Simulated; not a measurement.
# Ba4N2Se8S, PBE: a self-consistent calculation at fixed positions

Program: an electronic-structure code (development build), plane waves with its own PAW datasets. The cell is a crystal's, with a point defect. It was generated, and needn't be a real material.

## Input

Lengths are in Å, energies in eV and positions fractional. Keys for the starting density, mixing and convergence are left out.

```yaml
crystal:
  lattice:
    - [6.681531, -0.075806, 0.050784]
    - [-0.076868, 6.997396, 0.081678]
    - [-2.809127, 0.132376, 8.503081]
  atoms:
    - { symbol: Ba, position: [0.276857, 0.27013, 0.080291] }
    - { symbol: Ba, position: [0.721574, 0.743028, 0.937584] }
    - { symbol: Ba, position: [0.205438, 0.226464, 0.549079] }
    - { symbol: Ba, position: [0.803398, 0.755579, 0.476427] }
    - { symbol: "N", position: [0.788219, 0.246193, 0.712913] }
    - { symbol: "N", position: [0.202725, 0.769443, 0.29178] }
    - { symbol: Se, position: [0.633758, 0.26236, 0.445774] }
    - { symbol: Se, position: [0.381514, 0.748238, 0.566687] }
    - { symbol: Se, position: [0.960898, 0.4902, 0.2414] }
    - { symbol: Se, position: [0.005344, 0.998482, 0.756606] }
    - { symbol: Se, position: [0.013877, 0.493999, 0.782587] }
    - { symbol: Se, position: [0.030801, 0.99055, 0.24387] }
    - { symbol: Se, position: [0.589853, 0.242712, 0.853812] }
    - { symbol: Se, position: [0.409136, 0.752381, 0.122421] }
    - { symbol: S, position: [0.698012, 0.380937, 0.274886] }
kpoints:
  mp_grid: { grid: [3, 3, 2], shift: [0.0, 0.5, 0.0] }
magnetization:
  spin_polarized: false
scf:
  occupations: { method: methfessel_paxton, width: 0.1091 }
  lower_state_search: "off"
hamiltonian:
  pseudopotentials: { kind: paw }
  xc: pbe
basis:
  ecutwfc: 420
```

## Result

- Free energy: -69226.7571 eV per cell, -4615.1171 eV per atom (its zero depends on the PAW datasets)
- Energy extrapolated to zero smearing: -69226.7595 eV per cell
- Valence electrons: 184
- k-points at the start of the run: 10
- Spin: not polarised

Electrons near each atom are the smooth valence density's integral over a sphere (radii in Å: Ba 1.40, N 1.02, Se 1.40, S 1.32). The spheres may overlap, only waves up to 11 Å⁻¹ are summed, and the values aren't ionic charges.

| Atom | Electrons |
|---|---|
| Ba 1 | 7.39 |
| Ba 2 | 7.37 |
| Ba 3 | 7.42 |
| Ba 4 | 7.42 |
| N 5 | 4.48 |
| N 6 | 4.50 |
| Se 7 | 15.57 |
| Se 8 | 14.87 |
| Se 9 | 15.36 |
| Se 10 | 14.99 |
| Se 11 | 14.94 |
| Se 12 | 15.24 |
| Se 13 | 15.00 |
| Se 14 | 14.89 |
| S 15 | 6.25 |

Long-wave Fourier components of the smooth valence density, as its integral over the cell times exp(-iG·r), in electrons:

| h k l | d, Å | Re | Im |
|---|---|---|---|
| 0 0 1 | 8.522 | -7.26 | -2.39 |
| 0 1 0 | 6.995 | -3.30 | -3.59 |
| 1 0 0 | 6.360 | 15.1 | 4.36 |
| 1 0 -1 | 6.064 | 8.92 | -2.42 |
| 0 1 1 | 5.471 | 10.9 | 6.54 |
| 0 1 -1 | 5.345 | -16.0 | -2.31 |
| 1 -1 0 | 4.739 | -18.9 | -9.11 |
| 1 1 0 | 4.673 | 23.2 | -8.99 |
| 1 -1 -1 | 4.652 | 10.9 | 2.90 |
| 1 1 -1 | 4.515 | 0.88 | 4.43 |
| 1 0 1 | 4.482 | -6.39 | -2.68 |
| 0 0 2 | 4.261 | -29.1 | 0.76 |
| 1 0 -2 | 4.181 | -23.2 | -7.23 |
| 1 1 1 | 3.778 | -26.5 | -2.47 |

This state isn't known to be the ground state.
